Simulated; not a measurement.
# Fe6Ga6Sc, PBE +U: a self-consistent calculation at fixed positions

Program: an electronic-structure code (development build), plane waves with its own PAW datasets. The cell is a slab in vacuum. It was generated, and needn't be a real material.

## Input

Lengths are in Å, energies in eV and positions fractional. Keys for the starting density, mixing and convergence are left out.

```yaml
crystal:
  lattice:
    - [6.526613, 0.0, 0.0]
    - [2.922328, 9.09416, 0.0]
    - [0.0, 0.0, 19.55631963]
  atoms:
    - { symbol: Fe, position: [0.607214, 0.541054, 0.51800128] }
    - { symbol: Fe, position: [0.145123, 0.024051, 0.51811384] }
    - { symbol: Ga, position: [0.809957, 0.067361, 0.45579696] }
    - { symbol: Ga, position: [0.014993, 0.476349, 0.55298489] }
    - { symbol: Ga, position: [0.29121, 0.256656, 0.46250372] }
    - { symbol: Ga, position: [0.53421, 0.332085, 0.56535789] }
    - { symbol: Sc, position: [0.919498, 0.748393, 0.51174154] }
    - { symbol: Ga, position: [0.352895, 0.563884, 0.45836915] }
    - { symbol: Ga, position: [0.536936, 0.036701, 0.56108761] }
    - { symbol: Fe, position: [0.422963, 0.784387, 0.51150618] }
    - { symbol: Fe, position: [0.462255, 0.951784, 0.43464211] }
    - { symbol: Fe, position: [0.891185, 0.288079, 0.52446946] }
    - { symbol: Fe, position: [0.967158, 0.477479, 0.45218965] }
kpoints:
  mp_grid: { grid: [3, 2, 1], shift: [0.0, 0.5, 0.0] }
magnetization:
  spin_polarized: false
scf:
  occupations: { method: gaussian, width: 0.2023 }
  lower_state_search: "off"
hamiltonian:
  pseudopotentials: { kind: paw }
  xc: pbe
  hubbard:
    projectors: all-electron-ortho-atomic
    sites: [{ species: Fe, l: d, u_eff: 5.14 }]
efield:
  axis: 3
  dipole_correction: true
basis:
  ecutwfc: 420
```

## Result

- Free energy: -51675.0483 eV per cell, -3975.0037 eV per atom (its zero depends on the PAW datasets)
- Energy extrapolated to zero smearing: -51674.9679 eV per cell
- Valence electrons: 185
- k-points at the start of the run: 3
- Spin: not polarised

Electrons near each atom are the smooth valence density's integral over a sphere (radii in Å: Fe 1.40, Ga 1.40, Sc 1.40). The spheres may overlap, only waves up to 11 Å⁻¹ are summed, and the values aren't ionic charges.

| Atom | Electrons |
|---|---|
| Fe 1 | 16.13 |
| Fe 2 | 15.45 |
| Ga 3 | 11.83 |
| Ga 4 | 12.63 |
| Ga 5 | 11.83 |
| Ga 6 | 11.96 |
| Sc 7 | 9.36 |
| Ga 8 | 12.36 |
| Ga 9 | 11.77 |
| Fe 10 | 15.63 |
| Fe 11 | 15.30 |
| Fe 12 | 15.70 |
| Fe 13 | 15.88 |

Eigenvalues of the Hubbard occupation matrices (for one spin):

- Fe 1 3d: 0.12 0.77 0.82 0.90 0.93
- Fe 2 3d: 0.04 0.64 0.89 0.93 0.96
- Fe 10 3d: 0.11 0.57 0.89 0.93 0.96
- Fe 11 3d: 0.09 0.47 0.95 0.96 0.97
- Fe 12 3d: 0.10 0.63 0.88 0.90 0.96
- Fe 13 3d: 0.12 0.69 0.87 0.91 0.94

Long-wave Fourier components of the smooth valence density, as its integral over the cell times exp(-iG·r), in electrons:

| h k l | d, Å | Re | Im |
|---|---|---|---|
| 0 0 1 | 19.556 | -177 | 1.26 |
| 0 0 2 | 9.778 | 153 | -2.35 |
| 0 1 0 | 9.094 | -7.73 | -13.8 |
| 0 1 1 | 8.246 | 12.2 | 8.75 |
| 0 1 -1 | 8.246 | 3.52 | 15.9 |
| 0 1 2 | 6.659 | -15.7 | -2.10 |
| 0 1 -2 | 6.659 | -0.67 | -14.4 |
| 0 0 3 | 6.519 | -119 | 3.25 |
| 1 0 0 | 6.214 | -12.8 | -1.58 |
| 1 1 0 | 6.067 | -11.7 | -25.7 |
| 1 0 1 | 5.922 | 5.83 | 0.48 |
| 1 0 -1 | 5.922 | 16.2 | 2.81 |
| 1 1 1 | 5.795 | 9.94 | 30.8 |
| 1 1 -1 | 5.795 | 9.56 | 21.2 |

This state isn't known to be the ground state.
